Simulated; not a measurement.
# TbMn2Si2, r2SCAN: a self-consistent calculation at fixed positions

Program: an electronic-structure code (development build), plane waves with its own PAW datasets. The cell is a known structure type with other elements put in, then strained and with its atoms displaced. It was generated, and needn't be a real material.

## Input

Lengths are in Å, energies in eV and positions fractional. Keys for the starting density, mixing and convergence are left out.

```yaml
crystal:
  lattice:
    - [-0.060922, 3.995626, 0.005605]
    - [3.743111, -0.060922, -0.021659]
    - [1.869524, 1.959995, -5.457462]
  atoms:
    - { symbol: Tb, position: [0.969313, 0.985618, 0.012328] }
    - { symbol: Mn, position: [0.713745, 0.256654, 0.485674] }
    - { symbol: Mn, position: [0.233885, 0.810692, 0.511131] }
    - { symbol: Si, position: [0.327471, 0.359038, 0.261137] }
    - { symbol: Si, position: [0.598245, 0.618967, 0.756331] }
kpoints:
  mp_grid: { grid: [5, 5, 4], shift: [0.0, 0.5, 0.0] }
magnetization:
  spin_polarized: false
scf:
  occupations: { method: fermi_dirac, width: 0.1369 }
  lower_state_search: standard
hamiltonian:
  pseudopotentials: { kind: paw }
  xc: r2scan
basis:
  ecutwfc: 500
```

## Result

- Free energy: -19038.4571 eV per cell, -3807.6914 eV per atom (its zero depends on the PAW datasets)
- Energy extrapolated to zero smearing: -19038.2094 eV per cell
- Valence electrons: 57
- k-points at the start of the run: 51
- Spin: not polarised

Electrons near each atom are the smooth valence density's integral over a sphere (radii in Å: Tb 1.40, Mn 1.40, Si 1.40). The spheres may overlap, only waves up to 11 Å⁻¹ are summed, and the values aren't ionic charges.

| Atom | Electrons |
|---|---|
| Tb 1 | 16.81 |
| Mn 2 | 14.89 |
| Mn 3 | 14.96 |
| Si 4 | 3.94 |
| Si 5 | 3.65 |

Long-wave Fourier components of the smooth valence density, as its integral over the cell times exp(-iG·r), in electrons:

| h k l | d, Å | Re | Im |
|---|---|---|---|
| 0 0 1 | 5.449 | -10.8 | -1.51 |
| 1 0 0 | 3.753 | 9.45 | 1.77 |
| 1 0 1 | 3.747 | 14.1 | 1.67 |
| 0 1 1 | 3.551 | 5.08 | 1.28 |
| 0 1 0 | 3.527 | 14.5 | 0.19 |
| 1 -1 0 | 2.775 | -5.82 | -5.88 |
| 0 0 2 | 2.725 | 28.1 | -1.05 |
| 1 0 -1 | 2.691 | 11.1 | 3.13 |
| 1 1 1 | 2.689 | -6.63 | 3.26 |
| 1 0 2 | 2.684 | 7.39 | -0.28 |
| 0 1 2 | 2.621 | 17.4 | -1.84 |
| 0 1 -1 | 2.592 | 9.34 | 2.26 |
| 1 -1 -1 | 2.482 | 26.3 | 8.15 |
| 1 -1 1 | 2.463 | 26.4 | 7.06 |

This state isn't known to be the ground state.
